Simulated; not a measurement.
# In2Si2O7, LDA: a self-consistent calculation at fixed positions

Program: an electronic-structure code (development build), plane waves with its own PAW datasets. The cell is strained, with displaced atoms. It was generated, and needn't be a real material.

## Input

Lengths are in Å, energies in eV and positions fractional. Keys for the starting density, mixing and convergence are left out.

```yaml
crystal:
  lattice:
    - [3.030104, 4.219933, -0.053895]
    - [3.17008, -4.32773, -0.050265]
    - [1.058417, -0.015212, -4.541661]
  atoms:
    - { symbol: In, position: [0.308433, 0.692693, 0.002495] }
    - { symbol: In, position: [0.688928, 0.311357, 0.99732] }
    - { symbol: Si, position: [0.219113, 0.219591, 0.59096] }
    - { symbol: Si, position: [0.783226, 0.783087, 0.404461] }
    - { symbol: O, position: [0.993213, 0.999372, 0.500594] }
    - { symbol: O, position: [0.38394, 0.381706, 0.282677] }
    - { symbol: O, position: [0.606308, 0.608735, 0.722336] }
    - { symbol: O, position: [0.387065, 0.072428, 0.78068] }
    - { symbol: O, position: [0.922983, 0.612361, 0.220929] }
    - { symbol: O, position: [0.612344, 0.921999, 0.215662] }
    - { symbol: O, position: [0.072227, 0.3845, 0.776189] }
kpoints:
  mp_grid: { grid: [4, 4, 4], shift: [0.0, 0.0, 0.0] }
magnetization:
  spin_polarized: false
scf:
  occupations: { method: fermi_dirac }
  lower_state_search: "off"
hamiltonian:
  pseudopotentials: { kind: paw }
  xc: lda
basis:
  ecutwfc: 420
```

## Result

- Free energy: -16025.4777 eV per cell, -1456.8616 eV per atom (its zero depends on the PAW datasets)
- Energy extrapolated to zero smearing: -16025.4777 eV per cell
- Valence electrons: 76
- k-points at the start of the run: 36
- Spin: not polarised

Electrons near each atom are the smooth valence density's integral over a sphere (radii in Å: In 1.40, Si 1.40, O 0.95). The spheres may overlap, only waves up to 11 Å⁻¹ are summed, and the values aren't ionic charges.

| Atom | Electrons |
|---|---|
| In 1 | 11.95 |
| In 2 | 11.95 |
| Si 3 | 8.28 |
| Si 4 | 8.27 |
| O 5 | 6.14 |
| O 6 | 5.95 |
| O 7 | 5.91 |
| O 8 | 5.88 |
| O 9 | 5.89 |
| O 10 | 5.88 |
| O 11 | 5.89 |

Long-wave Fourier components of the smooth valence density, as its integral over the cell times exp(-iG·r), in electrons:

| h k l | d, Å | Re | Im |
|---|---|---|---|
| 0 1 0 | 4.995 | -7.83 | -0.06 |
| 1 0 0 | 4.842 | -7.95 | 0.04 |
| 0 0 1 | 4.523 | 12.7 | 0.06 |
| 1 -1 0 | 4.272 | -2.19 | -0.02 |
| 0 1 1 | 3.749 | -3.59 | 0.29 |
| 1 0 1 | 3.687 | -4.63 | -0.10 |
| 1 -1 1 | 3.108 | -20.7 | -0.58 |
| 1 -1 -1 | 3.103 | -20.6 | -0.21 |
| 0 1 -1 | 3.061 | -14.1 | 0.39 |
| 1 0 -1 | 3.022 | -14.0 | 0.16 |
| 1 1 0 | 3.006 | 1.60 | -0.11 |
| 1 1 1 | 2.843 | 20.7 | 0.14 |
| 1 -2 0 | 2.607 | 8.23 | 0.72 |
| 2 -1 0 | 2.541 | 7.87 | 0.52 |

This state isn't known to be the ground state.
